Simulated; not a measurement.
# Yb4Cd2Sb4, PBE: a self-consistent calculation at fixed positions

Program: an electronic-structure code (development build), plane waves with its own PAW datasets. The cell is a known structure type with other elements put in, then strained and with its atoms displaced. It was generated, and needn't be a real material.

## Input

Lengths are in Å, energies in eV and positions fractional. Keys for the starting density, mixing and convergence are left out.

```yaml
crystal:
  lattice:
    - [4.398074, 0.046976, -0.017208]
    - [2.109214, -8.235239, 0.057498]
    - [0.028472, 0.057201, -7.171626]
  atoms:
    - { symbol: Yb, position: [0.263868, 0.412653, 0.457121] }
    - { symbol: Yb, position: [0.685345, 0.568666, 0.91628] }
    - { symbol: Yb, position: [0.42721, 0.036773, 0.771768] }
    - { symbol: Yb, position: [0.513874, 0.914642, 0.245999] }
    - { symbol: Cd, position: [0.065757, 0.811989, 0.61389] }
    - { symbol: Cd, position: [0.854159, 0.213259, 0.106576] }
    - { symbol: Sb, position: [0.03175, 0.883698, 0.980549] }
    - { symbol: Sb, position: [0.860651, 0.119897, 0.488696] }
    - { symbol: Sb, position: [0.317802, 0.35598, 0.971887] }
    - { symbol: Sb, position: [0.719437, 0.61948, 0.483833] }
kpoints:
  mp_grid: { grid: [4, 2, 3], shift: [0.5, 0.0, 0.5] }
magnetization:
  spin_polarized: false
scf:
  occupations: { method: fermi_dirac }
  lower_state_search: "off"
hamiltonian:
  pseudopotentials: { kind: paw }
  xc: pbe
basis:
  ecutwfc: 420
```

## Result

- Free energy: -97631.6721 eV per cell, -9763.1672 eV per atom (its zero depends on the PAW datasets)
- Energy extrapolated to zero smearing: -97631.5898 eV per cell
- Valence electrons: 196
- k-points at the start of the run: 12
- Spin: not polarised

Electrons near each atom are the smooth valence density's integral over a sphere (radii in Å: Yb 1.40, Cd 1.40, Sb 1.40). The spheres may overlap, only waves up to 11 Å⁻¹ are summed, and the values aren't ionic charges.

| Atom | Electrons |
|---|---|
| Yb 1 | 22.15 |
| Yb 2 | 22.12 |
| Yb 3 | 22.21 |
| Yb 4 | 22.14 |
| Cd 5 | 18.98 |
| Cd 6 | 18.93 |
| Sb 7 | 13.42 |
| Sb 8 | 13.30 |
| Sb 9 | 13.42 |
| Sb 10 | 13.42 |

Long-wave Fourier components of the smooth valence density, as its integral over the cell times exp(-iG·r), in electrons:

| h k l | d, Å | Re | Im |
|---|---|---|---|
| 0 1 0 | 8.257 | 14.8 | 1.43 |
| 0 0 1 | 7.171 | 1.70 | 7.38 |
| 0 1 -1 | 5.457 | 15.8 | -8.53 |
| 0 1 1 | 5.372 | -8.15 | -9.77 |
| 1 0 0 | 4.272 | -9.98 | 5.19 |
| 1 1 0 | 4.227 | -9.42 | -2.67 |
| 0 2 0 | 4.128 | 22.1 | 14.6 |
| 1 0 1 | 3.689 | 1.85 | 17.8 |
| 1 0 -1 | 3.652 | -20.7 | 13.2 |
| 1 1 1 | 3.646 | 2.49 | -23.8 |
| 1 1 -1 | 3.636 | 10.7 | -22.6 |
| 0 2 -1 | 3.603 | -19.8 | -13.0 |
| 0 0 2 | 3.585 | 34.2 | 9.14 |
| 0 2 1 | 3.553 | 18.8 | 11.0 |

This state isn't known to be the ground state.
